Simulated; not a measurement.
# GdP, PBEsol: a self-consistent calculation at fixed positions

Program: an electronic-structure code (development build), plane waves with its own PAW datasets. The cell is a known structure type with other elements put in, at an estimated volume. It was generated, and needn't be a real material.

## Input

Lengths are in Å, energies in eV and positions fractional. Keys for the starting density, mixing and convergence are left out.

```yaml
crystal:
  lattice:
    - [0.0, 2.898061, 2.898061]
    - [2.898061, 0.0, 2.898061]
    - [2.898061, 2.898061, 0.0]
  atoms:
    - { symbol: Gd, position: [0.0, 0.0, 0.0] }
    - { symbol: P, position: [0.5, 0.5, 0.5] }
kpoints:
  mp_grid: { grid: [5, 5, 5], shift: [0.0, 0.0, 0.0] }
magnetization:
  spin_polarized: false
scf:
  occupations: { method: fermi_dirac }
  lower_state_search: "off"
hamiltonian:
  pseudopotentials: { kind: paw }
  xc: pbesol
basis:
  ecutwfc: 420
```

## Result

- Free energy: -9963.9697 eV per cell, -4981.9849 eV per atom (its zero depends on the PAW datasets)
- Energy extrapolated to zero smearing: -9963.5509 eV per cell
- Valence electrons: 23
- k-points at the start of the run: 10
- Spin: not polarised

Electrons near each atom are the smooth valence density's integral over a sphere (radii in Å: Gd 1.40, P 1.39). The spheres may overlap, only waves up to 11 Å⁻¹ are summed, and the values aren't ionic charges.

| Atom | Electrons |
|---|---|
| Gd 1 | 15.80 |
| P 2 | 4.49 |

Long-wave Fourier components of the smooth valence density, as its integral over the cell times exp(-iG·r), in electrons:

| h k l | d, Å | Re | Im |
|---|---|---|---|
| 0 1 0 | 3.346 | 9.18 | 0.00 |
| 1 0 0 | 3.346 | 9.18 | 0.00 |
| 0 0 1 | 3.346 | 9.18 | 0.00 |
| 1 1 1 | 3.346 | 9.18 | 0.00 |
| 0 1 1 | 2.898 | 11.8 | 0.00 |
| 1 0 1 | 2.898 | 11.8 | 0.00 |
| 1 1 0 | 2.898 | 11.8 | 0.00 |
| 1 -1 0 | 2.049 | 7.19 | 0.00 |
| 0 1 -1 | 2.049 | 7.19 | 0.00 |
| 1 0 -1 | 2.049 | 7.19 | 0.00 |
| 1 2 1 | 2.049 | 7.19 | 0.00 |
| 2 1 1 | 2.049 | 7.19 | 0.00 |
| 1 1 2 | 2.049 | 7.19 | 0.00 |
| 1 -1 1 | 1.748 | 5.26 | 0.00 |

This state isn't known to be the ground state.
